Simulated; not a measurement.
# Ni2Se2ReCu2Sm2O4, PBE: a self-consistent calculation at fixed positions

Program: an electronic-structure code (development build), plane waves with its own PAW datasets. The cell is a stack of two films. It was generated, and needn't be a real material.

## Input

Lengths are in Å, energies in eV and positions fractional. Keys for the starting density, mixing and convergence are left out.

```yaml
crystal:
  lattice:
    - [3.700284, -0.079433, 0.057853]
    - [1.69621, 6.76972, -0.237126]
    - [0.139821, -0.331803, 8.820028]
  atoms:
    - { symbol: Ni, position: [0.789954, 0.230967, 0.234282] }
    - { symbol: Ni, position: [0.353312, 0.15045, 0.047601] }
    - { symbol: Se, position: [0.917568, 0.952519, 0.095859] }
    - { symbol: Se, position: [0.168542, 0.43649, 0.187799] }
    - { symbol: Re, position: [0.531535, 0.780192, 0.321175] }
    - { symbol: Cu, position: [0.267826, 0.594635, 0.480575] }
    - { symbol: Cu, position: [0.596399, 0.891998, 0.766153] }
    - { symbol: Sm, position: [0.948516, 0.252292, 0.622261] }
    - { symbol: Sm, position: [0.313592, 0.517777, 0.893294] }
    - { symbol: O, position: [0.348588, 0.435562, 0.622567] }
    - { symbol: O, position: [0.71641, 0.697796, 0.912951] }
    - { symbol: O, position: [0.523456, 0.066965, 0.610514] }
    - { symbol: O, position: [0.936732, 0.332905, 0.888184] }
kpoints:
  mp_grid: { grid: [5, 3, 2], shift: [0.5, 0.0, 0.0] }
magnetization:
  spin_polarized: false
scf:
  occupations: { method: fermi_dirac }
  lower_state_search: "off"
hamiltonian:
  pseudopotentials: { kind: paw }
  xc: pbe
basis:
  ecutwfc: 420
```

## Result

- Free energy: -65484.7612 eV per cell, -5037.2893 eV per atom (its zero depends on the PAW datasets)
- Energy extrapolated to zero smearing: -65483.9693 eV per cell
- Valence electrons: 177
- k-points at the start of the run: 16
- Spin: not polarised

Electrons near each atom are the smooth valence density's integral over a sphere (radii in Å: Ni 1.38, Se 1.40, Re 1.40, Cu 1.40, Sm 1.40, O 0.95). The spheres may overlap, only waves up to 11 Å⁻¹ are summed, and the values aren't ionic charges.

| Atom | Electrons |
|---|---|
| Ni 1 | 17.84 |
| Ni 2 | 17.84 |
| Se 3 | 15.21 |
| Se 4 | 15.24 |
| Re 5 | 13.12 |
| Cu 6 | 19.18 |
| Cu 7 | 18.68 |
| Sm 8 | 13.89 |
| Sm 9 | 14.02 |
| O 10 | 5.80 |
| O 11 | 5.65 |
| O 12 | 5.63 |
| O 13 | 5.64 |

Long-wave Fourier components of the smooth valence density, as its integral over the cell times exp(-iG·r), in electrons:

| h k l | d, Å | Re | Im |
|---|---|---|---|
| 0 0 1 | 8.797 | 15.9 | -7.70 |
| 0 1 0 | 6.790 | -4.61 | -14.1 |
| 0 1 -1 | 5.583 | 26.4 | -13.9 |
| 0 1 1 | 5.189 | 5.99 | -10.6 |
| 0 0 2 | 4.399 | -6.58 | -18.2 |
| 0 1 -2 | 3.826 | 26.3 | 24.5 |
| 1 0 0 | 3.605 | -11.5 | -9.39 |
| 0 1 2 | 3.571 | -46.9 | -17.7 |
| 1 1 0 | 3.529 | -10.3 | 15.5 |
| 0 2 0 | 3.395 | -0.28 | 1.21 |
| 1 0 1 | 3.394 | 3.01 | -9.75 |
| 1 1 1 | 3.284 | -13.9 | -14.9 |
| 1 0 -1 | 3.281 | 8.06 | 19.8 |
| 1 1 -1 | 3.266 | -24.0 | 22.1 |

This state isn't known to be the ground state.
